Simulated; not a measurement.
# VO2Li, PBE: a self-consistent calculation at fixed positions

Program: an electronic-structure code (development build), plane waves with its own PAW datasets. The cell is a slab in vacuum. It was generated, and needn't be a real material.

## Input

Lengths are in Å, energies in eV and positions fractional. Keys for the starting density, mixing and convergence are left out.

```yaml
crystal:
  lattice:
    - [4.918194, 0.0, 0.0]
    - [-0.952065, 5.175379, 0.0]
    - [0.0, 0.0, 18.22979291]
  atoms:
    - { symbol: V, position: [0.646654, 0.457385, 0.49236868], spin: 2.0 }
    - { symbol: O, position: [0.035568, 0.691052, 0.50640855] }
    - { symbol: O, position: [0.325427, 0.254519, 0.4662697] }
    - { symbol: Li, position: [0.420056, 0.953369, 0.5337303] }
kpoints:
  mp_grid: { grid: [4, 4, 1], shift: [0.5, 0.5, 0.0] }
magnetization:
  spin_polarized: true
scf:
  occupations: { method: fermi_dirac, width: 0.0109 }
hamiltonian:
  pseudopotentials: { kind: paw }
  xc: pbe
efield:
  axis: 3
  dipole_correction: true
  amplitude: -0.095
basis:
  ecutwfc: 420
```

## Result

- Free energy: -4248.6957 eV per cell, -1062.1739 eV per atom (its zero depends on the PAW datasets)
- Energy extrapolated to zero smearing: -4248.6957 eV per cell
- Valence electrons: 28
- k-points at the start of the run: 8
- Spin: collinear
- Total spin moment of the cell: about 2.0 μB

Electrons near each atom are the smooth valence density's integral over a sphere (radii in Å: V 1.40, O 0.95, Li 1.40). The spheres may overlap, only waves up to 11 Å⁻¹ are summed, and the values aren't ionic charges. The spin moments are the program's own, from other spheres that don't overlap.

| Atom | Electrons | Spin moment, μB |
|---|---|---|
| V 1 | 12.14 | 1.43 |
| O 2 | 5.41 | -0.28 |
| O 3 | 5.52 | -0.20 |
| Li 4 | 2.54 | 0.01 |

Long-wave Fourier components of the smooth valence density, as its integral over the cell times exp(-iG·r), in electrons:

| h k l | d, Å | Re | Im |
|---|---|---|---|
| 0 0 1 | 18.230 | -27.4 | -1.08 |
| 0 0 2 | 9.115 | 25.8 | 2.07 |
| 0 0 3 | 6.077 | -23.4 | -2.87 |
| 0 1 0 | 5.175 | -10.3 | -2.52 |
| 0 1 1 | 4.979 | 8.61 | 3.19 |
| 0 1 -1 | 4.979 | 11.9 | 1.59 |
| 1 0 0 | 4.837 | -5.11 | 0.94 |
| 1 0 1 | 4.675 | 4.54 | -0.33 |
| 1 0 -1 | 4.675 | 5.41 | -1.77 |
| 0 0 4 | 4.557 | 20.5 | 3.43 |
| 0 1 2 | 4.500 | -6.87 | -3.57 |
| 0 1 -2 | 4.500 | -13.1 | -0.44 |
| 1 0 2 | 4.273 | -3.79 | 0.00 |
| 1 0 -2 | 4.273 | -5.38 | 2.74 |

This state isn't known to be the ground state.
